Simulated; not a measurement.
# NiN2CS2, r2SCAN +U: a self-consistent calculation at fixed positions

Program: an electronic-structure code (development build), plane waves with its own PAW datasets. The cell is a crystal's, with a point defect. It was generated, and needn't be a real material.

## Input

Lengths are in Å, energies in eV and positions fractional. Keys for the starting density, mixing and convergence are left out.

```yaml
crystal:
  lattice:
    - [-0.025222, 3.575831, -0.129319]
    - [5.252497, -1.82453, 0.116435]
    - [1.791304, 0.19709, -5.726672]
  atoms:
    - { symbol: Ni, position: [0.973273, 0.966642, 0.015552] }
    - { symbol: "N", position: [0.891688, 0.736282, 0.841438] }
    - { symbol: "N", position: [0.112041, 0.251852, 0.148742] }
    - { symbol: C, position: [0.233553, 0.459393, 0.212303] }
    - { symbol: S, position: [0.609557, 0.218443, 0.744632] }
    - { symbol: S, position: [0.384303, 0.73526, 0.269555] }
kpoints:
  mp_grid: { grid: [5, 4, 3], shift: [0.5, 0.5, 0.0] }
magnetization:
  spin_polarized: false
scf:
  occupations: { method: fermi_dirac }
  lower_state_search: "off"
hamiltonian:
  pseudopotentials: { kind: paw }
  xc: r2scan
  hubbard:
    projectors: all-electron-ortho-atomic
    sites: [{ species: Ni, l: d, u_eff: 2.13 }]
total_charge: 2
basis:
  ecutwfc: 500
```

## Result

- Free energy: -8675.9875 eV per cell, -1445.9979 eV per atom (its zero depends on the PAW datasets)
- Energy extrapolated to zero smearing: -8675.9255 eV per cell
- Valence electrons: 42
- k-points at the start of the run: 30
- Spin: not polarised

Electrons near each atom are the smooth valence density's integral over a sphere (radii in Å: Ni 1.38, N 1.02, C 1.06, S 1.32). The spheres may overlap, only waves up to 11 Å⁻¹ are summed, and the values aren't ionic charges.

| Atom | Electrons |
|---|---|
| Ni 1 | 17.96 |
| N 2 | 4.10 |
| N 3 | 5.02 |
| C 4 | 4.51 |
| S 5 | 4.51 |
| S 6 | 5.46 |

Eigenvalues of the Hubbard occupation matrices (for one spin):

- Ni 1 3d: 0.62 0.74 0.90 0.93 0.98

Long-wave Fourier components of the smooth valence density, as its integral over the cell times exp(-iG·r), in electrons:

| h k l | d, Å | Re | Im |
|---|---|---|---|
| 0 0 1 | 5.733 | 21.2 | -4.66 |
| 0 1 0 | 5.014 | 12.6 | 2.50 |
| 0 1 1 | 4.472 | 14.7 | 4.53 |
| 1 -1 0 | 3.400 | 14.8 | 2.30 |
| 0 1 -1 | 3.326 | 13.4 | 0.69 |
| 1 0 0 | 3.326 | 15.1 | -0.32 |
| 1 0 1 | 3.106 | 7.93 | 0.16 |
| 1 -1 -1 | 2.962 | 6.26 | 2.10 |
| 1 -1 1 | 2.887 | 24.7 | -2.31 |
| 0 1 2 | 2.874 | 8.43 | 1.02 |
| 0 0 2 | 2.866 | 4.67 | -3.41 |
| 1 0 -1 | 2.692 | 22.4 | 3.00 |
| 0 2 1 | 2.590 | 11.0 | 2.89 |
| 0 2 0 | 2.507 | 4.18 | 4.45 |

This state isn't known to be the ground state.
